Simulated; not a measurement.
# Sn, PBE: a self-consistent calculation at fixed positions

Program: an electronic-structure code (development build), plane waves with its own PAW datasets. The system is an isolated atom, molecule or cluster in a periodic box.

## Input

Lengths are in Å, energies in eV and positions fractional. Keys for the starting density, mixing and convergence are left out.

```yaml
crystal:
  lattice:
    - [11.67147, 0.0, 0.0]
    - [0.0, 11.868816, 0.0]
    - [0.0, 0.0, 9.905502]
  atoms:
    - { symbol: Sn, position: [0.192854, 0.851476, 0.054617] }
kpoints:
  mp_grid: { grid: [1, 1, 1], shift: [0.0, 0.0, 0.0] }
magnetization:
  spin_polarized: false
scf:
  occupations: { method: fermi_dirac }
  lower_state_search: "off"
hamiltonian:
  pseudopotentials: { kind: paw }
  xc: pbe
basis:
  ecutwfc: 420
```

## Result

- Free energy: -6020.7658 eV per cell, -6020.7658 eV per atom (its zero depends on the PAW datasets)
- Energy extrapolated to zero smearing: -6020.5749 eV per cell
- Valence electrons: 14
- k-points at the start of the run: 1
- Spin: not polarised

Electrons near each atom are the smooth valence density's integral over a sphere (radii in Å: Sn 1.40). The spheres may overlap, only waves up to 11 Å⁻¹ are summed, and the values aren't ionic charges.

| Atom | Electrons |
|---|---|
| Sn 1 | 11.96 |

Long-wave Fourier components of the smooth valence density, as its integral over the cell times exp(-iG·r), in electrons:

| h k l | d, Å | Re | Im |
|---|---|---|---|
| 0 1 0 | 11.869 | 7.95 | 10.7 |
| 1 0 0 | 11.671 | 4.68 | -12.5 |
| 0 0 1 | 9.905 | 12.3 | -4.41 |
| 1 1 0 | 8.322 | 12.3 | -3.51 |
| 1 -1 0 | 8.322 | -6.93 | -10.7 |
| 0 1 1 | 7.605 | 10.4 | 6.97 |
| 0 1 -1 | 7.605 | 3.64 | 12.0 |
| 1 0 1 | 7.552 | 0.20 | -12.5 |
| 1 0 -1 | 7.552 | 8.09 | -9.55 |
| 1 1 1 | 6.372 | 9.76 | -6.99 |
| 1 1 -1 | 6.372 | 12.0 | 0.78 |
| 1 -1 1 | 6.372 | -9.53 | -7.30 |
| 1 -1 -1 | 6.372 | -2.75 | -11.7 |
| 0 2 0 | 5.934 | -3.43 | 11.2 |

This state isn't known to be the ground state.
